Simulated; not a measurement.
# Lu2S6La2, r2SCAN: a self-consistent calculation at fixed positions

Program: an electronic-structure code (development build), plane waves with its own PAW datasets. The cell is a known structure type with other elements put in, at an estimated volume. It was generated, and needn't be a real material.

## Input

Lengths are in Å, energies in eV and positions fractional. Keys for the starting density, mixing and convergence are left out.

```yaml
crystal:
  lattice:
    - [3.955092, 0.0, 0.0]
    - [1.977546, -6.366369, 0.0]
    - [0.0, 0.0, -9.589872]
  atoms:
    - { symbol: Lu, position: [0.0, 0.0, 0.0] }
    - { symbol: Lu, position: [0.0, 0.0, 0.5] }
    - { symbol: S, position: [0.3585, 0.283, 0.9389] }
    - { symbol: S, position: [0.6415, 0.717, 0.4389] }
    - { symbol: S, position: [0.6415, 0.717, 0.0611] }
    - { symbol: S, position: [0.3585, 0.283, 0.5611] }
    - { symbol: S, position: [0.0835, 0.833, 0.75] }
    - { symbol: S, position: [0.9165, 0.167, 0.25] }
    - { symbol: La, position: [0.74651, 0.50698, 0.75] }
    - { symbol: La, position: [0.25349, 0.49302, 0.25] }
kpoints:
  mp_grid: { grid: [5, 3, 2], shift: [0.5, 0.5, 0.0] }
magnetization:
  spin_polarized: false
scf:
  occupations: { method: fermi_dirac }
  lower_state_search: "off"
hamiltonian:
  pseudopotentials: { kind: paw }
  xc: r2scan
basis:
  ecutwfc: 500
```

## Result

- Free energy: -47476.1284 eV per cell, -4747.6128 eV per atom (its zero depends on the PAW datasets)
- Energy extrapolated to zero smearing: -47476.1284 eV per cell
- Valence electrons: 108
- k-points at the start of the run: 16
- Spin: not polarised

Electrons near each atom are the smooth valence density's integral over a sphere (radii in Å: Lu 1.40, S 1.32, La 1.40). The spheres may overlap, only waves up to 11 Å⁻¹ are summed, and the values aren't ionic charges.

| Atom | Electrons |
|---|---|
| Lu 1 | 22.82 |
| Lu 2 | 22.82 |
| S 3 | 5.39 |
| S 4 | 5.39 |
| S 5 | 5.39 |
| S 6 | 5.39 |
| S 7 | 5.50 |
| S 8 | 5.50 |
| La 9 | 8.09 |
| La 10 | 8.09 |

Long-wave Fourier components of the smooth valence density, as the integral over the cell of the density times exp(-iG·r), in electrons:

| h k l | d, Å | Re | Im |
|---|---|---|---|
| 0 1 0 | 6.366 | 29.1 | 0.00 |
| 0 1 1 | 5.304 | -1.98 | 0.00 |
| 0 1 -1 | 5.304 | 1.98 | 0.00 |
| 0 0 2 | 4.795 | 31.8 | 0.00 |
| 0 1 2 | 3.830 | 43.7 | 0.00 |
| 0 1 -2 | 3.830 | 43.7 | 0.00 |
| 1 0 0 | 3.777 | 35.1 | 0.00 |
| 1 1 0 | 3.777 | 35.1 | 0.00 |
| 1 0 1 | 3.514 | -2.57 | 0.00 |
| 1 0 -1 | 3.514 | 2.57 | 0.00 |
| 1 1 1 | 3.514 | 2.57 | 0.00 |
| 1 1 -1 | 3.514 | -2.57 | 0.00 |
| 0 2 0 | 3.183 | 30.3 | 0.00 |
| 0 2 1 | 3.021 | -5.62 | 0.00 |

This state isn't known to be the ground state.
